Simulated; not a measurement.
# CAs, PBE: a self-consistent calculation at fixed positions

Program: an electronic-structure code (development build), plane waves with its own PAW datasets. The cell is a known structure type with other elements put in, at an estimated volume. It was generated, and needn't be a real material.

## Input

Lengths are in Å, energies in eV and positions fractional. Keys for the starting density, mixing and convergence are left out.

```yaml
crystal:
  lattice:
    - [0.0, 2.432112, 2.432112]
    - [2.432112, 0.0, 2.432112]
    - [2.432112, 2.432112, 0.0]
  atoms:
    - { symbol: C, position: [0.5, 0.5, 0.5] }
    - { symbol: As, position: [0.0, 0.0, 0.0] }
kpoints:
  mp_grid: { grid: [6, 6, 6], shift: [0.0, 0.0, 0.0] }
magnetization:
  spin_polarized: false
scf:
  occupations: { method: fermi_dirac }
  lower_state_search: "off"
hamiltonian:
  pseudopotentials: { kind: paw }
  xc: pbe
basis:
  ecutwfc: 420
```

## Result

- Free energy: -5103.5444 eV per cell, -2551.7722 eV per atom (its zero depends on the PAW datasets)
- Energy extrapolated to zero smearing: -5103.5306 eV per cell
- Valence electrons: 19
- k-points at the start of the run: 16
- Spin: not polarised

Electrons near each atom are the smooth valence density's integral over a sphere (radii in Å: C 1.06, As 1.40). The spheres may overlap, only waves up to 11 Å⁻¹ are summed, and the values aren't ionic charges.

| Atom | Electrons |
|---|---|
| C 1 | 3.34 |
| As 2 | 13.74 |

Long-wave Fourier components of the smooth valence density, as its integral over the cell times exp(-iG·r), in electrons:

| h k l | d, Å | Re | Im |
|---|---|---|---|
| 0 0 1 | 2.808 | 7.40 | 0.00 |
| 0 1 0 | 2.808 | 7.40 | 0.00 |
| 1 0 0 | 2.808 | 7.40 | 0.00 |
| 1 1 1 | 2.808 | 7.40 | 0.00 |
| 0 1 1 | 2.432 | 10.2 | 0.00 |
| 1 0 1 | 2.432 | 10.2 | 0.00 |
| 1 1 0 | 2.432 | 10.2 | 0.00 |
| 0 1 -1 | 1.720 | 6.74 | 0.00 |
| 1 0 -1 | 1.720 | 6.74 | 0.00 |
| 1 1 2 | 1.720 | 6.74 | 0.00 |
| 1 2 1 | 1.720 | 6.74 | 0.00 |
| 1 -1 0 | 1.720 | 6.74 | 0.00 |
| 2 1 1 | 1.720 | 6.74 | 0.00 |
| 0 1 2 | 1.467 | 4.63 | 0.00 |

This state isn't known to be the ground state.
